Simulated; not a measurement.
# Ni2Y2Si4, PBE: a self-consistent calculation at fixed positions

Program: an electronic-structure code (development build), plane waves with its own PAW datasets. The cell is a known structure type with other elements put in, then strained and with its atoms displaced. It was generated, and needn't be a real material.

## Input

Lengths are in Å, energies in eV and positions fractional. Keys for the starting density, mixing and convergence are left out.

```yaml
crystal:
  lattice:
    - [4.052184, 0.003772, 0.042177]
    - [2.021538, -4.932328, 0.011969]
    - [-0.071351, -0.012778, -7.009185]
  atoms:
    - { symbol: Ni, position: [0.710604, 0.401089, 0.752795] }
    - { symbol: Ni, position: [0.23776, 0.566868, 0.249696] }
    - { symbol: "Y", position: [0.075761, 0.856252, 0.766078] }
    - { symbol: "Y", position: [0.95057, 0.143976, 0.264401] }
    - { symbol: Si, position: [0.342931, 0.298334, 0.937166] }
    - { symbol: Si, position: [0.674511, 0.760428, 0.496945] }
    - { symbol: Si, position: [0.553905, 0.759793, 0.021647] }
    - { symbol: Si, position: [0.318798, 0.325278, 0.5583] }
kpoints:
  mp_grid: { grid: [5, 4, 3], shift: [0.0, 0.0, 0.0] }
magnetization:
  spin_polarized: false
scf:
  occupations: { method: fermi_dirac }
  lower_state_search: "off"
hamiltonian:
  pseudopotentials: { kind: paw }
  xc: pbe
basis:
  ecutwfc: 420
```

## Result

- Free energy: -21922.9038 eV per cell, -2740.3630 eV per atom (its zero depends on the PAW datasets)
- Energy extrapolated to zero smearing: -21922.8324 eV per cell
- Valence electrons: 74
- k-points at the start of the run: 31
- Spin: not polarised

Electrons near each atom are the smooth valence density's integral over a sphere (radii in Å: Ni 1.38, Y 1.40, Si 1.40). The spheres may overlap, only waves up to 11 Å⁻¹ are summed, and the values aren't ionic charges.

| Atom | Electrons |
|---|---|
| Ni 1 | 18.03 |
| Ni 2 | 17.61 |
| Y 3 | 9.18 |
| Y 4 | 8.86 |
| Si 5 | 3.41 |
| Si 6 | 3.23 |
| Si 7 | 3.33 |
| Si 8 | 3.45 |

Long-wave Fourier components of the smooth valence density, as its integral over the cell times exp(-iG·r), in electrons:

| h k l | d, Å | Re | Im |
|---|---|---|---|
| 0 0 1 | 7.008 | 0.37 | 1.91 |
| 0 1 0 | 4.934 | -19.4 | -2.37 |
| 0 1 1 | 4.041 | 5.90 | 1.86 |
| 0 1 -1 | 4.028 | -5.72 | -0.23 |
| 1 0 0 | 3.750 | 5.39 | -2.41 |
| 1 1 0 | 3.746 | 23.4 | 3.96 |
| 0 0 2 | 3.504 | -36.0 | 2.53 |
| 1 0 -1 | 3.335 | 21.8 | 4.35 |
| 1 1 -1 | 3.328 | -14.9 | -6.51 |
| 1 1 1 | 3.279 | 17.0 | 5.75 |
| 1 0 1 | 3.279 | -23.5 | -6.13 |
| 0 1 2 | 2.862 | 17.2 | 3.80 |
| 0 1 -2 | 2.852 | 16.1 | 1.97 |
| 1 0 -2 | 2.587 | -6.65 | -0.52 |

This state isn't known to be the ground state.
